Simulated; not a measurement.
# Ca3Al7Ag2, a composed functional: a self-consistent calculation at fixed positions

Program: an electronic-structure code (development build), plane waves with its own PAW datasets. The cell is strained, with displaced atoms. It was generated, and needn't be a real material.

## Input

Lengths are in Å, energies in eV and positions fractional. Keys for the starting density, mixing and convergence are left out.

```yaml
crystal:
  lattice:
    - [2.662836, 4.967791, -0.077513]
    - [-2.859774, 5.081493, -0.025899]
    - [-0.016449, -3.444725, 8.695487]
  atoms:
    - { symbol: Ca, position: [0.149645, 0.129134, 0.436047] }
    - { symbol: Ca, position: [0.872905, 0.836986, 0.567082] }
    - { symbol: Al, position: [0.576885, 0.578431, 0.257411] }
    - { symbol: Al, position: [0.100946, 0.56754, 0.260384] }
    - { symbol: Al, position: [0.561138, 0.098976, 0.250455] }
    - { symbol: Al, position: [0.916776, 0.406088, 0.743853] }
    - { symbol: Al, position: [0.423378, 0.423748, 0.752672] }
    - { symbol: Al, position: [0.407265, 0.911053, 0.744114] }
    - { symbol: Al, position: [0.4971, 0.496664, 0.487284] }
    - { symbol: Ca, position: [0.996897, 0.981036, 0.001521] }
    - { symbol: Ag, position: [0.322662, 0.355777, 0.009619] }
    - { symbol: Ag, position: [0.693559, 0.656923, 0.011805] }
kpoints:
  mp_grid: { grid: [4, 4, 2], shift: [0.0, 0.5, 0.5] }
magnetization:
  spin_polarized: false
scf:
  occupations: { method: fermi_dirac }
  lower_state_search: "off"
hamiltonian:
  pseudopotentials: { kind: paw }
  xc: { exchange: pbe, correlation: lda }
basis:
  ecutwfc: 420
```

## Result

- Free energy: -24658.3876 eV per cell, -2054.8656 eV per atom (its zero depends on the PAW datasets)
- Energy extrapolated to zero smearing: -24658.3024 eV per cell
- Valence electrons: 89
- k-points at the start of the run: 16
- Spin: not polarised

Electrons near each atom are the smooth valence density's integral over a sphere (radii in Å: Ca 1.40, Al 1.40, Ag 1.40). The spheres may overlap, only waves up to 11 Å⁻¹ are summed, and the values aren't ionic charges.

| Atom | Electrons |
|---|---|
| Ca 1 | 8.58 |
| Ca 2 | 8.57 |
| Al 3 | 2.19 |
| Al 4 | 2.30 |
| Al 5 | 2.19 |
| Al 6 | 2.15 |
| Al 7 | 2.09 |
| Al 8 | 2.09 |
| Al 9 | 2.30 |
| Ca 10 | 8.42 |
| Ag 11 | 18.25 |
| Ag 12 | 18.21 |

Long-wave Fourier components of the smooth valence density, as its integral over the cell times exp(-iG·r), in electrons:

| h k l | d, Å | Re | Im |
|---|---|---|---|
| 0 0 1 | 8.658 | 25.3 | -2.54 |
| 1 1 -1 | 4.950 | -4.62 | 1.82 |
| 0 1 0 | 4.841 | -6.77 | 2.31 |
| 1 0 0 | 4.656 | 0.13 | -0.39 |
| 1 1 0 | 4.649 | -11.7 | 2.31 |
| 0 1 -1 | 4.592 | -14.4 | -0.34 |
| 1 0 -1 | 4.505 | -9.14 | -0.06 |
| 0 0 2 | 4.329 | 40.6 | -4.08 |
| 1 1 -2 | 4.015 | -17.7 | -0.37 |
| 0 1 1 | 3.935 | -20.0 | 1.64 |
| 1 0 1 | 3.788 | -14.6 | 2.73 |
| 1 1 1 | 3.571 | -9.83 | 3.23 |
| 0 1 -2 | 3.561 | -11.7 | -0.38 |
| 1 0 -2 | 3.556 | -5.81 | -0.17 |

This state isn't known to be the ground state.
